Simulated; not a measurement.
# Sn2F10Cs2, a composed functional: a self-consistent calculation at fixed positions

Program: an electronic-structure code (development build), plane waves with its own PAW datasets. The cell is a known structure type with other elements put in, at an estimated volume. It was generated, and needn't be a real material.

## Input

Lengths are in Å, energies in eV and positions fractional. Keys for the starting density, mixing and convergence are left out.

```yaml
crystal:
  lattice:
    - [-11.25535, 0.0, 0.0]
    - [0.0, 0.0, 4.223706]
    - [0.0, 5.810545, 2.111853]
  atoms:
    - { symbol: Sn, position: [0.75, 0.818, 0.408] }
    - { symbol: Sn, position: [0.25, 0.226, 0.592] }
    - { symbol: F, position: [0.885, 0.721, 0.658] }
    - { symbol: F, position: [0.115, 0.379, 0.342] }
    - { symbol: F, position: [0.615, 0.721, 0.658] }
    - { symbol: F, position: [0.385, 0.379, 0.342] }
    - { symbol: F, position: [0.75, 0.286, 0.392] }
    - { symbol: F, position: [0.25, 0.678, 0.608] }
    - { symbol: F, position: [0.888, 0.938, 0.124] }
    - { symbol: F, position: [0.112, 0.062, 0.876] }
    - { symbol: F, position: [0.612, 0.938, 0.124] }
    - { symbol: F, position: [0.388, 0.062, 0.876] }
    - { symbol: Cs, position: [0.0, 0.499, 0.0] }
    - { symbol: Cs, position: [0.5, 0.499, 0.0] }
kpoints:
  mp_grid: { grid: [2, 5, 3], shift: [0.5, 0.0, 0.5] }
magnetization:
  spin_polarized: false
scf:
  occupations: { method: gaussian, width: 0.1079 }
  lower_state_search: "off"
hamiltonian:
  pseudopotentials: { kind: paw }
  xc: { exchange: r2scan, correlation: pbesol }
basis:
  ecutwfc: 500
```

## Result

- Free energy: -31603.8740 eV per cell, -2257.4196 eV per atom (its zero depends on the PAW datasets)
- Energy extrapolated to zero smearing: -31603.8740 eV per cell
- Valence electrons: 116
- k-points at the start of the run: 8
- Spin: not polarised

Electrons near each atom are the smooth valence density's integral over a sphere (radii in Å: Sn 1.40, F 0.96, Cs 1.40). The spheres may overlap, only waves up to 11 Å⁻¹ are summed, and the values aren't ionic charges.

| Atom | Electrons |
|---|---|
| Sn 1 | 12.02 |
| Sn 2 | 12.02 |
| F 3 | 6.71 |
| F 4 | 6.71 |
| F 5 | 6.71 |
| F 6 | 6.71 |
| F 7 | 6.78 |
| F 8 | 6.78 |
| F 9 | 6.69 |
| F 10 | 6.69 |
| F 11 | 6.69 |
| F 12 | 6.69 |
| Cs 13 | 6.86 |
| Cs 14 | 6.86 |

Long-wave Fourier components of the smooth valence density, as its integral over the cell times exp(-iG·r), in electrons:

| h k l | d, Å | Re | Im |
|---|---|---|---|
| 0 0 1 | 5.811 | -11.7 | 0.00 |
| 2 0 0 | 5.628 | -15.0 | 0.00 |
| 1 0 1 | 5.163 | 17.4 | 0.00 |
| 1 0 -1 | 5.163 | -17.4 | 0.00 |
| 2 0 1 | 4.043 | 36.4 | 0.00 |
| 2 0 -1 | 4.043 | 36.4 | 0.00 |
| 0 1 0 | 3.970 | 3.68 | 2.35 |
| 0 1 1 | 3.970 | 3.68 | 2.35 |
| 1 1 0 | 3.744 | -25.7 | 8.15 |
| 1 1 1 | 3.744 | 25.7 | -8.15 |
| 1 -1 0 | 3.744 | 25.7 | 8.15 |
| 1 -1 -1 | 3.744 | -25.7 | -8.15 |
| 2 1 0 | 3.244 | -5.93 | 1.42 |
| 2 1 1 | 3.244 | -5.93 | 1.42 |

This state isn't known to be the ground state.
